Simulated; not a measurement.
# Cu4Si2Zr3, PBE: a self-consistent calculation at fixed positions

Program: an electronic-structure code (development build), plane waves with its own PAW datasets. The cell is disordered. It was generated, and needn't be a real material.

## Input

Lengths are in Å, energies in eV and positions fractional. Keys for the starting density, mixing and convergence are left out.

```yaml
crystal:
  lattice:
    - [5.164184, 0.137782, 0.143224]
    - [-0.484414, 4.948954, -0.832724]
    - [0.600383, 0.531489, 6.046119]
  atoms:
    - { symbol: Cu, position: [0.062596, 0.952933, 0.096371] }
    - { symbol: Cu, position: [0.855104, 0.702002, 0.788676] }
    - { symbol: Cu, position: [0.581738, 0.337676, 0.603601] }
    - { symbol: Cu, position: [0.898673, 0.633332, 0.377725] }
    - { symbol: Si, position: [0.693475, 0.429039, 0.076898] }
    - { symbol: Si, position: [0.268412, 0.64328, 0.568783] }
    - { symbol: Zr, position: [0.533356, 0.946459, 0.263264] }
    - { symbol: Zr, position: [0.223769, 0.451352, 0.965721] }
    - { symbol: Zr, position: [0.062696, 0.130164, 0.562112] }
kpoints:
  mp_grid: { grid: [4, 4, 3], shift: [0.0, 0.0, 0.5] }
magnetization:
  spin_polarized: false
scf:
  occupations: { method: fermi_dirac }
  lower_state_search: "off"
hamiltonian:
  pseudopotentials: { kind: paw }
  xc: pbe
basis:
  ecutwfc: 420
```

## Result

- Free energy: -40323.4140 eV per cell, -4480.3793 eV per atom (its zero depends on the PAW datasets)
- Energy extrapolated to zero smearing: -40323.2903 eV per cell
- Valence electrons: 120
- k-points at the start of the run: 26
- Spin: not polarised

Electrons near each atom are the smooth valence density's integral over a sphere (radii in Å: Cu 1.40, Si 1.40, Zr 1.40). The spheres may overlap, only waves up to 11 Å⁻¹ are summed, and the values aren't ionic charges.

| Atom | Electrons |
|---|---|
| Cu 1 | 18.66 |
| Cu 2 | 18.81 |
| Cu 3 | 18.75 |
| Cu 4 | 18.90 |
| Si 5 | 3.48 |
| Si 6 | 3.62 |
| Zr 7 | 10.05 |
| Zr 8 | 10.14 |
| Zr 9 | 10.07 |

Long-wave Fourier components of the smooth valence density, as its integral over the cell times exp(-iG·r), in electrons:

| h k l | d, Å | Re | Im |
|---|---|---|---|
| 0 0 1 | 6.030 | -8.35 | 1.44 |
| 1 0 0 | 5.115 | 25.0 | 14.8 |
| 0 1 0 | 5.012 | -6.95 | 14.0 |
| 1 0 1 | 4.160 | 3.48 | -22.3 |
| 0 1 -1 | 4.013 | 4.18 | 28.2 |
| 0 1 1 | 3.713 | 21.3 | -6.71 |
| 1 -1 0 | 3.700 | 20.3 | -41.1 |
| 1 0 -1 | 3.684 | 19.4 | -10.4 |
| 1 1 0 | 3.471 | -5.85 | 13.1 |
| 1 -1 1 | 3.383 | 14.2 | 24.4 |
| 1 1 1 | 3.046 | -3.91 | 3.70 |
| 0 0 2 | 3.015 | 1.75 | -8.79 |
| 1 1 -1 | 2.972 | 13.0 | -0.61 |
| 1 -1 -1 | 2.966 | 3.60 | 3.27 |

This state isn't known to be the ground state.
